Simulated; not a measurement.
# Zn2P2CaSm2H4, PBE: a self-consistent calculation at fixed positions

Program: an electronic-structure code (development build), plane waves with its own PAW datasets. The cell is a stack of two films. It was generated, and needn't be a real material.

## Input

Lengths are in Å, energies in eV and positions fractional. Keys for the starting density, mixing and convergence are left out.

```yaml
crystal:
  lattice:
    - [4.142565, -0.109219, 0.026802]
    - [1.976696, 3.309569, 0.027198]
    - [0.09285, 0.055191, 13.322567]
  atoms:
    - { symbol: Zn, position: [0.988319, 0.826771, 0.262778] }
    - { symbol: Zn, position: [0.290532, 0.158519, 0.127347] }
    - { symbol: P, position: [0.993462, 0.851391, 0.058493] }
    - { symbol: P, position: [0.279327, 0.182239, 0.325642] }
    - { symbol: Ca, position: [0.568251, 0.535533, 0.466688] }
    - { symbol: Sm, position: [0.993658, 0.802138, 0.74432] }
    - { symbol: Sm, position: [0.299733, 0.078641, 0.97497] }
    - { symbol: H, position: [0.024109, 0.748968, 0.585099] }
    - { symbol: H, position: [0.331956, 0.108807, 0.807041] }
    - { symbol: H, position: [0.714058, 0.319792, 0.708852] }
    - { symbol: H, position: [0.042796, 0.786843, 0.921678] }
kpoints:
  mp_grid: { grid: [5, 5, 2], shift: [0.0, 0.0, 0.5] }
magnetization:
  spin_polarized: false
scf:
  occupations: { method: gaussian, width: 0.0351 }
  lower_state_search: "off"
hamiltonian:
  pseudopotentials: { kind: paw }
  xc: pbe
basis:
  ecutwfc: 420
```

## Result

- Free energy: -26507.9162 eV per cell, -2409.8106 eV per atom (its zero depends on the PAW datasets)
- Energy extrapolated to zero smearing: -26507.9026 eV per cell
- Valence electrons: 80
- k-points at the start of the run: 25
- Spin: not polarised

Electrons near each atom are the smooth valence density's integral over a sphere (radii in Å: Zn 1.40, P 1.39, Ca 1.40, Sm 1.40, H 0.66). The spheres may overlap, only waves up to 11 Å⁻¹ are summed, and the values aren't ionic charges.

| Atom | Electrons |
|---|---|
| Zn 1 | 11.33 |
| Zn 2 | 12.17 |
| P 3 | 5.25 |
| P 4 | 4.62 |
| Ca 5 | 8.36 |
| Sm 6 | 13.75 |
| Sm 7 | 14.59 |
| H 8 | 0.63 |
| H 9 | 0.66 |
| H 10 | 0.72 |
| H 11 | 0.68 |

Long-wave Fourier components of the smooth valence density, as its integral over the cell times exp(-iG·r), in electrons:

| h k l | d, Å | Re | Im |
|---|---|---|---|
| 0 0 1 | 13.321 | 14.9 | -7.41 |
| 0 0 2 | 6.661 | -3.87 | -1.77 |
| 0 0 3 | 4.440 | 5.55 | -9.44 |
| 1 0 0 | 3.612 | 11.1 | -17.7 |
| 1 0 1 | 3.493 | -3.96 | -14.5 |
| 1 0 -1 | 3.480 | 8.20 | -20.5 |
| 1 1 0 | 3.441 | -4.64 | 6.57 |
| 0 1 0 | 3.360 | 17.3 | 6.21 |
| 1 1 1 | 3.344 | -18.8 | 0.85 |
| 0 0 4 | 3.330 | 20.0 | 4.49 |
| 1 1 -1 | 3.318 | -12.8 | -9.23 |
| 0 1 1 | 3.265 | 12.0 | -12.3 |
| 0 1 -1 | 3.252 | 24.1 | -6.39 |
| 1 0 2 | 3.185 | -26.3 | -8.19 |

This state isn't known to be the ground state.
